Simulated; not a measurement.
# C2H5, PBE0: a self-consistent calculation at fixed positions

Program: an electronic-structure code (development build), plane waves with its own PAW datasets. The system is an isolated atom, molecule or cluster in a periodic box.

## Input

Lengths are in Å, energies in eV and positions fractional. Keys for the starting density, mixing and convergence are left out.

```yaml
crystal:
  lattice:
    - [12.282433, 0.0, 0.0]
    - [0.0, 11.878796, 0.0]
    - [0.0, 0.0, 12.008039]
  atoms:
    - { symbol: C, position: [0.471420208, 0.417104691, 0.485054324], spin: 1.0 }
    - { symbol: C, position: [0.533295575, 0.520413056, 0.528148766] }
    - { symbol: H, position: [0.473240575, 0.419773486, 0.399134348] }
    - { symbol: H, position: [0.388849911, 0.416657996, 0.517365429] }
    - { symbol: H, position: [0.611150089, 0.497396512, 0.55117903] }
    - { symbol: H, position: [0.48904887, 0.555695857, 0.600865652] }
    - { symbol: H, position: [0.5332773, 0.583342004, 0.464672275] }
kpoints:
  mp_grid: { grid: [1, 1, 1], shift: [0, 0, 0] }
magnetization:
  spin_polarized: true
scf:
  occupations: { method: gaussian, width: 0.0592 }
hamiltonian:
  pseudopotentials: { kind: paw }
  xc: pbe0
basis:
  ecutwfc: 420
```

## Result

- Free energy: -580.5939 eV per cell, -82.9420 eV per atom (its zero depends on the PAW datasets)
- Valence electrons: 13
- k-points at the start of the run: 1
- Spin: collinear
- Total spin moment of the cell: about 1.0 μB

Electrons near each atom are the smooth valence density's integral over a sphere (radii in Å: C 1.06, H 0.66). The spheres may overlap, only waves up to 11 Å⁻¹ are summed, and the values aren't ionic charges. The spin moments are the program's own, from other spheres that don't overlap.

| Atom | Electrons | Spin moment, μB |
|---|---|---|
| C 1 | 4.29 | 0.16 |
| C 2 | 4.69 | 0.00 |
| H 3 | 0.96 | 0.00 |
| H 4 | 0.88 | 0.00 |
| H 5 | 0.95 | 0.01 |
| H 6 | 0.86 | 0.00 |
| H 7 | 0.91 | 0.01 |

Long-wave Fourier components of the smooth valence density, as its integral over the cell times exp(-iG·r), in electrons:

| h k l | d, Å | Re | Im |
|---|---|---|---|
| 1 0 0 | 12.282 | -12.0 | 0.10 |
| 0 0 1 | 12.008 | -12.1 | 0.53 |
| 0 1 0 | 11.879 | -11.6 | -1.63 |
| 1 0 1 | 8.586 | 10.8 | -0.53 |
| 1 0 -1 | 8.586 | 11.5 | 0.34 |
| 1 1 0 | 8.539 | 9.78 | 1.20 |
| 1 -1 0 | 8.539 | 11.5 | -1.71 |
| 0 1 1 | 8.445 | 10.2 | 0.95 |
| 0 1 -1 | 8.445 | 11.3 | 2.15 |
| 1 1 1 | 6.959 | -8.18 | -0.58 |
| 1 1 -1 | 6.959 | -9.95 | -1.71 |
| 1 -1 1 | 6.959 | -11.0 | 2.08 |
| 1 -1 -1 | 6.959 | -10.5 | 1.18 |
| 2 0 0 | 6.141 | 9.43 | -0.16 |

This state isn't known to be the ground state.
